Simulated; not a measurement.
# SbMg2, r2SCAN: a self-consistent calculation at fixed positions

Program: an electronic-structure code (development build), plane waves with its own PAW datasets. The system is an isolated atom, molecule or cluster in a periodic box.

## Input

Lengths are in Å, energies in eV and positions fractional. Keys for the starting density, mixing and convergence are left out.

```yaml
crystal:
  lattice:
    - [14.964487, 0.0, 0.0]
    - [0.0, 14.964487, 0.0]
    - [0.0, 0.0, 14.964487]
  atoms:
    - { symbol: Sb, position: [0.5, 0.5, 0.5] }
    - { symbol: Mg, position: [0.652442143, 0.58804776, 0.439236709] }
    - { symbol: Mg, position: [0.347496868, 0.58804776, 0.439236709] }
kpoints:
  mp_grid: { grid: [1, 1, 1], shift: [0.0, 0.0, 0.0] }
magnetization:
  spin_polarized: false
scf:
  occupations: { method: fermi_dirac, width: 0.0988 }
  lower_state_search: "off"
hamiltonian:
  pseudopotentials: { kind: paw }
  xc: r2scan
basis:
  ecutwfc: 500
```

## Result

- Free energy: -10347.4047 eV per cell, -3449.1349 eV per atom (its zero depends on the PAW datasets)
- Energy extrapolated to zero smearing: -10347.2936 eV per cell
- Valence electrons: 35
- k-points at the start of the run: 1
- Spin: not polarised

Electrons near each atom are the smooth valence density's integral over a sphere (radii in Å: Sb 1.40, Mg 1.40). The spheres may overlap, only waves up to 11 Å⁻¹ are summed, and the values aren't ionic charges.

| Atom | Electrons |
|---|---|
| Sb 1 | 13.00 |
| Mg 2 | 8.67 |
| Mg 3 | 8.67 |

Long-wave Fourier components of the smooth valence density, as its integral over the cell times exp(-iG·r), in electrons:

| h k l | d, Å | Re | Im |
|---|---|---|---|
| 0 0 1 | 14.964 | -32.7 | -7.13 |
| 0 1 0 | 14.964 | -31.3 | 10.1 |
| 1 0 0 | 14.964 | -26.1 | 0.00 |
| 0 1 1 | 10.582 | 33.0 | -3.20 |
| 0 1 -1 | 10.582 | 25.8 | -15.1 |
| 1 0 1 | 10.582 | 24.6 | 4.04 |
| 1 0 -1 | 10.582 | 24.6 | -4.03 |
| 1 1 0 | 10.582 | 23.8 | -5.69 |
| 1 -1 0 | 10.582 | 23.8 | 5.69 |
| 1 1 1 | 8.640 | -24.6 | 1.81 |
| 1 1 -1 | 8.640 | -20.6 | 8.58 |
| 1 -1 1 | 8.640 | -20.6 | -8.58 |
| 1 -1 -1 | 8.640 | -24.6 | -1.81 |
| 0 0 2 | 7.482 | 26.8 | 12.5 |

This state isn't known to be the ground state.
